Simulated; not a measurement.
# U2N2, PBE +U: a self-consistent calculation at fixed positions

Program: an electronic-structure code (development build), plane waves with its own PAW datasets. The cell is a known structure type with other elements put in, at an estimated volume. It was generated, and needn't be a real material.

## Input

Lengths are in Å, energies in eV and positions fractional. Keys for the starting density, mixing and convergence are left out.

```yaml
crystal:
  lattice:
    - [5.00069586, 2.50034793, 2.50034793]
    - [2.50034793, 5.00069586, 2.50034793]
    - [2.50034793, 2.50034793, 5.00069586]
  atoms:
    - { symbol: U, position: [0.0, 0.0, 0.0], spin: 3.0 }
    - { symbol: U, position: [0.5, 0.5, 0.5], spin: 3.0 }
    - { symbol: "N", position: [0.25, 0.25, 0.25] }
    - { symbol: "N", position: [0.75, 0.75, 0.75] }
kpoints:
  mp_grid: { grid: [6, 6, 6], shift: [0.0, 0.0, 0.0] }
magnetization:
  spin_polarized: true
scf:
  occupations: { method: fermi_dirac, width: 0.0191 }
hamiltonian:
  pseudopotentials: { kind: paw }
  xc: pbe
  hubbard:
    projectors: all-electron-ortho-atomic
    sites: [{ species: U, l: f, u_eff: 2.39 }]
basis:
  ecutwfc: 420
```

## Result

- Free energy: -28950.6378 eV per cell, -7237.6595 eV per atom (its zero depends on the PAW datasets)
- Energy extrapolated to zero smearing: -28950.6371 eV per cell
- Valence electrons: 38
- k-points at the start of the run: 112 (the crystal's symmetry wasn't imposed)
- Spin: collinear
- Total spin moment of the cell: about 4.3 μB

Electrons near each atom are the smooth valence density's integral over a sphere (radii in Å: U 1.40, N 1.02). The spheres may overlap, only waves up to 11 Å⁻¹ are summed, and the values aren't ionic charges. The spin moments are the program's own, from other spheres that don't overlap.

| Atom | Electrons | Spin moment, μB |
|---|---|---|
| U 1 | 10.98 | 1.79 |
| U 2 | 10.97 | 1.81 |
| N 3 | 4.88 | -0.08 |
| N 4 | 4.88 | -0.08 |

Long-wave Fourier components of the smooth valence density, as the integral over the cell of the density times exp(-iG·r), in electrons:

| h k l | d, Å | Re | Im |
|---|---|---|---|
| 1 0 1 | 2.887 | 3.54 | 0.00 |
| 1 1 0 | 2.887 | 3.54 | 0.00 |
| 2 2 2 | 2.887 | 3.55 | 0.00 |
| 0 1 1 | 2.887 | 3.55 | 0.00 |
| 1 1 2 | 2.500 | 13.5 | 0.00 |
| 2 1 1 | 2.500 | 13.4 | 0.00 |
| 1 2 1 | 2.500 | 13.5 | 0.00 |
| 1 2 2 | 2.295 | 0.03 | 0.00 |
| 3 3 3 | 1.925 | -0.02 | 0.00 |
| 3 2 3 | 1.768 | 5.37 | 0.00 |
| 0 1 -1 | 1.768 | 5.61 | 0.00 |
| 1 0 -1 | 1.768 | 5.38 | 0.00 |
| 1 -1 0 | 1.768 | 5.38 | 0.00 |
| 2 3 3 | 1.768 | 5.61 | 0.00 |

This state isn't known to be the ground state. An open f shell has many self-consistent states, and a run often ends in a higher one.
